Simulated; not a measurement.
# Bi2Ca2Ag2, r2SCAN: a self-consistent calculation at fixed positions

Program: an electronic-structure code (development build), plane waves with its own PAW datasets. The cell is a known structure type with other elements put in, at an estimated volume. It was generated, and needn't be a real material.

## Input

Lengths are in Å, energies in eV and positions fractional. Keys for the starting density, mixing and convergence are left out.

```yaml
crystal:
  lattice:
    - [4.772228, 0.0, 0.0]
    - [-2.386114, 4.132873, 0.0]
    - [0.0, 0.0, 7.446117]
  atoms:
    - { symbol: Bi, position: [0.3333, 0.6667, 0.279] }
    - { symbol: Bi, position: [0.6666, 0.3333, 0.779] }
    - { symbol: Ca, position: [0.0, 0.0, 0.0] }
    - { symbol: Ca, position: [0.0, 0.0, 0.5] }
    - { symbol: Ag, position: [0.3333, 0.6667, 0.685] }
    - { symbol: Ag, position: [0.6666, 0.3333, 0.185] }
kpoints:
  mp_grid: { grid: [4, 4, 3], shift: [0.0, 0.0, 0.5] }
magnetization:
  spin_polarized: false
scf:
  occupations: { method: fermi_dirac }
  lower_state_search: "off"
hamiltonian:
  pseudopotentials: { kind: paw }
  xc: r2scan
basis:
  ecutwfc: 500
```

## Result

- Free energy: -43677.0058 eV per cell, -7279.5010 eV per atom (its zero depends on the PAW datasets)
- Energy extrapolated to zero smearing: -43676.9951 eV per cell
- Valence electrons: 88
- k-points at the start of the run: 17
- Spin: not polarised

Electrons near each atom are the smooth valence density's integral over a sphere (radii in Å: Bi 1.40, Ca 1.40, Ag 1.40). The spheres may overlap, only waves up to 11 Å⁻¹ are summed, and the values aren't ionic charges.

| Atom | Electrons |
|---|---|
| Bi 1 | 13.07 |
| Bi 2 | 13.07 |
| Ca 3 | 8.45 |
| Ca 4 | 8.45 |
| Ag 5 | 18.17 |
| Ag 6 | 18.17 |

Long-wave Fourier components of the smooth valence density, as its integral over the cell times exp(-iG·r), in electrons:

| h k l | d, Å | Re | Im |
|---|---|---|---|
| 0 1 0 | 4.133 | -11.8 | 0.00 |
| 1 0 0 | 4.133 | -11.8 | -0.01 |
| 1 -1 0 | 4.133 | -11.8 | -0.01 |
| 0 0 2 | 3.723 | -24.8 | -14.2 |
| 0 1 1 | 3.614 | -6.41 | -12.8 |
| 0 1 -1 | 3.614 | 6.41 | -12.8 |
| 1 0 1 | 3.614 | 6.41 | 12.8 |
| 1 0 -1 | 3.614 | -6.41 | 12.8 |
| 1 -1 1 | 3.614 | -6.41 | -12.8 |
| 1 -1 -1 | 3.614 | 6.41 | -12.8 |
| 0 1 2 | 2.766 | 25.2 | 6.06 |
| 0 1 -2 | 2.766 | 25.2 | -6.06 |
| 1 0 2 | 2.766 | 25.2 | 6.07 |
| 1 0 -2 | 2.766 | 25.2 | -6.06 |

This state isn't known to be the ground state.
